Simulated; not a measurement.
# B24Si4, r2SCAN: a self-consistent calculation at fixed positions

Program: an electronic-structure code (development build), plane waves with its own PAW datasets. The cell is a slab in vacuum. It was generated, and needn't be a real material.

## Input

Lengths are in Å, energies in eV and positions fractional. Keys for the starting density, mixing and convergence are left out.

```yaml
crystal:
  lattice:
    - [4.062014, 0.0, 0.0]
    - [0.040762, 4.181206, 0.0]
    - [0.0, 0.0, 32.538328]
  atoms:
    - { symbol: B, position: [0.51647, 0.492198, 0.35375757] }
    - { symbol: B, position: [0.448273, 0.463288, 0.48333013] }
    - { symbol: B, position: [0.434017, 0.471385, 0.60794061] }
    - { symbol: B, position: [0.458196, 0.481954, 0.73876961] }
    - { symbol: B, position: [0.200149, 0.511048, 0.26123039] }
    - { symbol: B, position: [0.199929, 0.487356, 0.3929654] }
    - { symbol: B, position: [0.178835, 0.503705, 0.51968861] }
    - { symbol: B, position: [0.150426, 0.473088, 0.64913995] }
    - { symbol: B, position: [0.461651, 0.485238, 0.29616536] }
    - { symbol: B, position: [0.4914, 0.476404, 0.42835882] }
    - { symbol: B, position: [0.472722, 0.490792, 0.55181931] }
    - { symbol: B, position: [0.420652, 0.485786, 0.67979897] }
    - { symbol: B, position: [0.812831, 0.505649, 0.26503547] }
    - { symbol: B, position: [0.749661, 0.490809, 0.39423661] }
    - { symbol: B, position: [0.795382, 0.496819, 0.5194928] }
    - { symbol: B, position: [0.721448, 0.434733, 0.64679878] }
    - { symbol: B, position: [0.491905, 0.196714, 0.26646597] }
    - { symbol: B, position: [0.482237, 0.235919, 0.38789299] }
    - { symbol: B, position: [0.459412, 0.216236, 0.52385501] }
    - { symbol: B, position: [0.444799, 0.18598, 0.65197453] }
    - { symbol: B, position: [0.503075, 0.782384, 0.26444338] }
    - { symbol: B, position: [0.505799, 0.781625, 0.39238729] }
    - { symbol: B, position: [0.462213, 0.767851, 0.51903358] }
    - { symbol: B, position: [0.476527, 0.760973, 0.64858438] }
    - { symbol: Si, position: [0.971977, 0.001915, 0.3291741] }
    - { symbol: Si, position: [0.956732, 0.990511, 0.45269986] }
    - { symbol: Si, position: [0.939792, 0.998343, 0.58220326] }
    - { symbol: Si, position: [0.903023, 0.97219, 0.70791168] }
kpoints:
  mp_grid: { grid: [5, 4, 1], shift: [0.5, 0.0, 0.0] }
magnetization:
  spin_polarized: false
scf:
  occupations: { method: fermi_dirac }
  lower_state_search: "off"
hamiltonian:
  pseudopotentials: { kind: paw }
  xc: r2scan
efield:
  axis: 3
  dipole_correction: true
  amplitude: -0.075
basis:
  ecutwfc: 500
```

## Result

- Free energy: -6284.1555 eV per cell, -224.4341 eV per atom (its zero depends on the PAW datasets)
- Energy extrapolated to zero smearing: -6284.0175 eV per cell
- Valence electrons: 88
- k-points at the start of the run: 11
- Spin: not polarised

Electrons near each atom are the smooth valence density's integral over a sphere (radii in Å: B 1.15, Si 1.40). The spheres may overlap, only waves up to 11 Å⁻¹ are summed, and the values aren't ionic charges.

| Atom | Electrons |
|---|---|
| B 1 | 3.62 |
| B 2 | 3.55 |
| B 3 | 3.26 |
| B 4 | 2.10 |
| B 5 | 3.56 |
| B 6 | 3.64 |
| B 7 | 4.16 |
| B 8 | 3.74 |
| B 9 | 3.82 |
| B 10 | 3.82 |
| B 11 | 4.12 |
| B 12 | 4.14 |
| B 13 | 3.29 |
| B 14 | 4.18 |
| B 15 | 3.57 |
| B 16 | 3.86 |
| B 17 | 3.27 |
| B 18 | 4.05 |
| B 19 | 3.78 |
| B 20 | 3.80 |
| B 21 | 3.40 |
| B 22 | 3.54 |
| B 23 | 3.68 |
| B 24 | 3.59 |
| Si 25 | 2.46 |
| Si 26 | 2.43 |
| Si 27 | 2.44 |
| Si 28 | 2.51 |

Long-wave Fourier components of the smooth valence density, as its integral over the cell times exp(-iG·r), in electrons:

| h k l | d, Å | Re | Im |
|---|---|---|---|
| 0 0 1 | 32.538 | -54.2 | -5.42 |
| 0 0 2 | 16.269 | -1.81 | -0.45 |
| 0 0 3 | 10.846 | 16.5 | 5.86 |
| 0 0 4 | 8.135 | 1.56 | 1.03 |
| 0 0 5 | 6.508 | -7.79 | -7.25 |
| 0 0 6 | 5.423 | -0.26 | -2.72 |
| 0 0 7 | 4.648 | -2.20 | 18.1 |
| 0 1 0 | 4.181 | -21.8 | -2.51 |
| 0 1 1 | 4.147 | 14.6 | 3.70 |
| 0 1 -1 | 4.147 | 12.9 | 0.14 |
| 0 0 8 | 4.067 | 12.1 | -18.7 |
| 1 0 0 | 4.062 | -20.2 | -2.88 |
| 0 1 2 | 4.050 | -1.15 | -0.54 |
| 0 1 -2 | 4.050 | 0.06 | -0.17 |

This state isn't known to be the ground state.
